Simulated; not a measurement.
# Ca2Mo2O8, r2SCAN: a self-consistent calculation at fixed positions

Program: an electronic-structure code (development build), plane waves with its own PAW datasets. The cell is strained, with displaced atoms. It was generated, and needn't be a real material.

## Input

Lengths are in Å, energies in eV and positions fractional. Keys for the starting density, mixing and convergence are left out.

```yaml
crystal:
  lattice:
    - [-2.57372638, 5.42405781, 2.57054414]
    - [2.49183156, -5.42492644, 2.57627515]
    - [2.57517691, 5.42560457, -2.5723512]
  atoms:
    - { symbol: Ca, position: [0.58603778, 0.23532873, 0.85713951] }
    - { symbol: Ca, position: [0.39267832, 0.75793876, 0.14467484] }
    - { symbol: Mo, position: [0.12709532, 0.25138092, 0.37970423] }
    - { symbol: Mo, position: [0.87933599, 0.75222994, 0.62314552] }
    - { symbol: O, position: [0.18406641, 0.12723494, 0.88501835] }
    - { symbol: O, position: [0.75692884, 0.38740272, 0.54417418] }
    - { symbol: O, position: [0.8343927, 0.88559744, 0.13496048] }
    - { symbol: O, position: [0.24341366, 0.61890328, 0.44779688] }
    - { symbol: O, position: [0.04073963, 0.33620829, 0.74224522] }
    - { symbol: O, position: [0.40501003, 0.17836022, 0.21288092] }
    - { symbol: O, position: [0.99526422, 0.70263087, 0.2964775] }
    - { symbol: O, position: [0.59521335, 0.81455166, 0.77864488] }
kpoints:
  mp_grid: { grid: [4, 5, 4], shift: [0.0, 0.5, 0.5] }
magnetization:
  spin_polarized: false
scf:
  occupations: { method: fermi_dirac, width: 0.0171 }
  lower_state_search: "off"
hamiltonian:
  pseudopotentials: { kind: paw }
  xc: r2scan
basis:
  ecutwfc: 500
```

## Result

- Free energy: -18135.5907 eV per cell, -1511.2992 eV per atom (its zero depends on the PAW datasets)
- Energy extrapolated to zero smearing: -18135.5907 eV per cell
- Valence electrons: 96
- k-points at the start of the run: 40
- Spin: not polarised

Electrons near each atom are the smooth valence density's integral over a sphere (radii in Å: Ca 1.40, Mo 1.40, O 0.95). The spheres may overlap, only waves up to 11 Å⁻¹ are summed, and the values aren't ionic charges.

| Atom | Electrons |
|---|---|
| Ca 1 | 8.62 |
| Ca 2 | 8.64 |
| Mo 3 | 14.60 |
| Mo 4 | 14.78 |
| O 5 | 5.93 |
| O 6 | 6.07 |
| O 7 | 6.01 |
| O 8 | 5.97 |
| O 9 | 5.68 |
| O 10 | 5.72 |
| O 11 | 5.76 |
| O 12 | 5.71 |

Long-wave Fourier components of the smooth valence density, as its integral over the cell times exp(-iG·r), in electrons:

| h k l | d, Å | Re | Im |
|---|---|---|---|
| 1 -1 1 | 5.425 | 2.30 | 0.89 |
| 0 1 -1 | 4.651 | 10.7 | -0.67 |
| 1 0 0 | 4.650 | 9.55 | -2.69 |
| 0 0 1 | 4.591 | -7.78 | -0.32 |
| 1 -1 0 | 4.590 | 6.60 | -0.91 |
| 1 0 -1 | 3.638 | -1.05 | -0.31 |
| 0 1 0 | 3.584 | 0.87 | 0.45 |
| 0 1 -2 | 3.022 | -28.4 | -0.07 |
| 2 -1 0 | 3.021 | 25.7 | 1.05 |
| 1 -2 1 | 2.990 | 26.9 | -0.50 |
| 1 0 1 | 2.990 | -27.0 | -1.44 |
| 1 -2 2 | 2.959 | -5.65 | 0.76 |
| 2 -1 1 | 2.959 | -6.55 | 1.57 |
| 1 -1 2 | 2.944 | -5.60 | -1.79 |

This state isn't known to be the ground state.
